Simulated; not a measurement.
# Ga3Na, PBE: a self-consistent calculation at fixed positions

Program: an electronic-structure code (development build), plane waves with its own PAW datasets. The cell is a crystal's, with a point defect. It was generated, and needn't be a real material.

## Input

Lengths are in Å, energies in eV and positions fractional. Keys for the starting density, mixing and convergence are left out.

```yaml
crystal:
  lattice:
    - [-0.0681, 4.105506, -0.099323]
    - [4.175353, -0.0681, -0.004612]
    - [2.059772, 2.15104, -5.473631]
  atoms:
    - { symbol: Ga, position: [0.748665, 0.258986, 0.498738] }
    - { symbol: Ga, position: [0.216056, 0.754942, 0.506332] }
    - { symbol: Na, position: [0.000251, 0.000352, 0.000207] }
    - { symbol: Ga, position: [0.417836, 0.396743, 0.206324] }
kpoints:
  mp_grid: { grid: [5, 5, 4], shift: [0.5, 0.0, 0.5] }
magnetization:
  spin_polarized: false
scf:
  occupations: { method: fermi_dirac }
  lower_state_search: "off"
hamiltonian:
  pseudopotentials: { kind: paw }
  xc: pbe
basis:
  ecutwfc: 420
```

## Result

- Free energy: -12835.2821 eV per cell, -3208.8205 eV per atom (its zero depends on the PAW datasets)
- Energy extrapolated to zero smearing: -12835.2522 eV per cell
- Valence electrons: 48
- k-points at the start of the run: 50
- Spin: not polarised

Electrons near each atom are the smooth valence density's integral over a sphere (radii in Å: Ga 1.40, Na 1.40). The spheres may overlap, only waves up to 11 Å⁻¹ are summed, and the values aren't ionic charges.

| Atom | Electrons |
|---|---|
| Ga 1 | 11.90 |
| Ga 2 | 11.85 |
| Na 3 | 8.25 |
| Ga 4 | 12.00 |

Long-wave Fourier components of the smooth valence density, as its integral over the cell times exp(-iG·r), in electrons:

| h k l | d, Å | Re | Im |
|---|---|---|---|
| 0 0 1 | 5.417 | -11.8 | -10.6 |
| 0 1 1 | 3.899 | -1.17 | 6.18 |
| 1 0 1 | 3.898 | -1.62 | 7.03 |
| 0 1 0 | 3.890 | -1.19 | -6.20 |
| 1 0 0 | 3.775 | 0.44 | -4.75 |
| 1 -1 0 | 2.974 | -2.17 | -3.95 |
| 1 1 1 | 2.878 | -2.26 | -2.09 |
| 1 0 2 | 2.778 | 11.6 | 7.57 |
| 0 1 2 | 2.736 | 10.1 | 7.88 |
| 0 1 -1 | 2.726 | 10.2 | -7.95 |
| 0 0 2 | 2.708 | 16.1 | -5.01 |
| 1 0 -1 | 2.647 | 6.22 | -8.38 |
| 1 -1 1 | 2.644 | 24.0 | -5.97 |
| 1 1 2 | 2.581 | 23.9 | -7.60 |

This state isn't known to be the ground state.
